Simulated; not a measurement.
# Ni2Ca2S2O2, a composed functional: a self-consistent calculation at fixed positions

Program: an electronic-structure code (development build), plane waves with its own PAW datasets. The cell is a known structure type with other elements put in, then strained and with its atoms displaced. It was generated, and needn't be a real material.

## Input

Lengths are in Å, energies in eV and positions fractional. Keys for the starting density, mixing and convergence are left out.

```yaml
crystal:
  lattice:
    - [1.861527, 3.240794, -0.01245]
    - [-1.847054, 3.232438, -0.009493]
    - [-0.008944, -0.038321, 11.269245]
  atoms:
    - { symbol: Ni, position: [0.973408, 0.993967, 0.435239] }
    - { symbol: Ni, position: [0.964023, 0.029414, 0.952042] }
    - { symbol: Ca, position: [0.354847, 0.312564, 0.716543] }
    - { symbol: Ca, position: [0.665947, 0.623017, 0.197822] }
    - { symbol: S, position: [0.677752, 0.642676, 0.521617] }
    - { symbol: S, position: [0.31203, 0.331906, 0.022225] }
    - { symbol: O, position: [0.004708, 0.003297, 0.278713] }
    - { symbol: O, position: [0.976315, 0.964704, 0.773109] }
kpoints:
  mp_grid: { grid: [6, 6, 2], shift: [0.5, 0.0, 0.5] }
magnetization:
  spin_polarized: false
scf:
  occupations: { method: gaussian, width: 0.0118 }
  lower_state_search: "off"
hamiltonian:
  pseudopotentials: { kind: paw }
  xc: { exchange: b88, correlation: lda }
basis:
  ecutwfc: 420
```

## Result

- Free energy: -18447.3975 eV per cell, -2305.9247 eV per atom (its zero depends on the PAW datasets)
- Energy extrapolated to zero smearing: -18447.3968 eV per cell
- Valence electrons: 80
- k-points at the start of the run: 36
- Spin: not polarised

Electrons near each atom are the smooth valence density's integral over a sphere (radii in Å: Ni 1.38, Ca 1.40, S 1.32, O 0.95). The spheres may overlap, only waves up to 11 Å⁻¹ are summed, and the values aren't ionic charges.

| Atom | Electrons |
|---|---|
| Ni 1 | 17.96 |
| Ni 2 | 17.71 |
| Ca 3 | 8.69 |
| Ca 4 | 8.56 |
| S 5 | 5.38 |
| S 6 | 5.50 |
| O 7 | 5.74 |
| O 8 | 5.71 |

Long-wave Fourier components of the smooth valence density, as its integral over the cell times exp(-iG·r), in electrons:

| h k l | d, Å | Re | Im |
|---|---|---|---|
| 0 0 1 | 11.269 | 1.50 | -1.41 |
| 0 0 2 | 5.635 | 9.46 | 13.9 |
| 0 0 3 | 3.756 | 2.94 | -4.35 |
| 1 1 0 | 3.236 | 29.4 | 3.99 |
| 1 0 0 | 3.224 | 27.9 | 6.39 |
| 0 1 0 | 3.212 | 27.3 | -2.74 |
| 1 1 -1 | 3.116 | 10.9 | 3.05 |
| 1 1 1 | 3.105 | -10.4 | -2.82 |
| 1 0 -1 | 3.104 | -7.52 | 0.56 |
| 1 0 1 | 3.096 | 7.86 | -3.61 |
| 0 1 -1 | 3.090 | -8.63 | -5.12 |
| 0 1 1 | 3.087 | 7.87 | -4.66 |
| 0 0 4 | 2.817 | 20.1 | 26.9 |
| 1 1 -2 | 2.815 | 16.7 | -21.4 |

This state isn't known to be the ground state.
